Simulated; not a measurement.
# V6Zr2, r2SCAN: a self-consistent calculation at fixed positions

Program: an electronic-structure code (development build), plane waves with its own PAW datasets. The cell is a known structure type with other elements put in, at an estimated volume. It was generated, and needn't be a real material.

## Input

Lengths are in Å, energies in eV and positions fractional. Keys for the starting density, mixing and convergence are left out.

```yaml
crystal:
  lattice:
    - [0.0, 3.863605, 0.0]
    - [3.863605, 0.0, 0.0]
    - [1.931803, 1.931803, -8.349562]
  atoms:
    - { symbol: V, position: [0.75, 0.25, 0.5] }
    - { symbol: V, position: [0.25, 0.75, 0.5] }
    - { symbol: Zr, position: [0.1195, 0.1195, 0.761] }
    - { symbol: Zr, position: [0.8805, 0.8805, 0.239] }
    - { symbol: V, position: [0.5, 0.0, 0.0] }
    - { symbol: V, position: [0.0, 0.5, 0.0] }
    - { symbol: V, position: [0.366, 0.366, 0.268] }
    - { symbol: V, position: [0.634, 0.634, 0.732] }
kpoints:
  mp_grid: { grid: [5, 5, 2], shift: [0.5, 0.5, 0.5] }
magnetization:
  spin_polarized: false
scf:
  occupations: { method: fermi_dirac, width: 0.0373 }
  lower_state_search: "off"
hamiltonian:
  pseudopotentials: { kind: paw }
  xc: r2scan
basis:
  ecutwfc: 500
```

## Result

- Free energy: -25889.4093 eV per cell, -3236.1762 eV per atom (its zero depends on the PAW datasets)
- Energy extrapolated to zero smearing: -25889.3815 eV per cell
- Valence electrons: 102
- k-points at the start of the run: 15
- Spin: not polarised

Electrons near each atom are the smooth valence density's integral over a sphere (radii in Å: V 1.40, Zr 1.40). The spheres may overlap, only waves up to 11 Å⁻¹ are summed, and the values aren't ionic charges.

| Atom | Electrons |
|---|---|
| V 1 | 12.31 |
| V 2 | 12.31 |
| Zr 3 | 10.39 |
| Zr 4 | 10.39 |
| V 5 | 12.30 |
| V 6 | 12.30 |
| V 7 | 12.33 |
| V 8 | 12.33 |

Long-wave Fourier components of the smooth valence density, as its integral over the cell times exp(-iG·r), in electrons:

| h k l | d, Å | Re | Im |
|---|---|---|---|
| 0 0 1 | 8.350 | -1.25 | 0.00 |
| 0 0 2 | 4.175 | 4.72 | 0.00 |
| 0 1 1 | 3.764 | -1.87 | 0.00 |
| 1 0 1 | 3.764 | -1.87 | 0.00 |
| 0 1 0 | 3.764 | -1.88 | 0.00 |
| 1 0 0 | 3.764 | -1.88 | 0.00 |
| 0 1 2 | 3.174 | 6.20 | 0.00 |
| 1 0 2 | 3.174 | 6.20 | 0.00 |
| 0 1 -1 | 3.174 | 6.22 | 0.00 |
| 1 0 -1 | 3.174 | 6.22 | 0.00 |
| 0 0 3 | 2.783 | 3.06 | 0.00 |
| 1 1 1 | 2.732 | -4.90 | 0.00 |
| 1 -1 0 | 2.732 | -4.91 | 0.00 |
| 1 -1 1 | 2.596 | -1.00 | 0.00 |

This state isn't known to be the ground state.
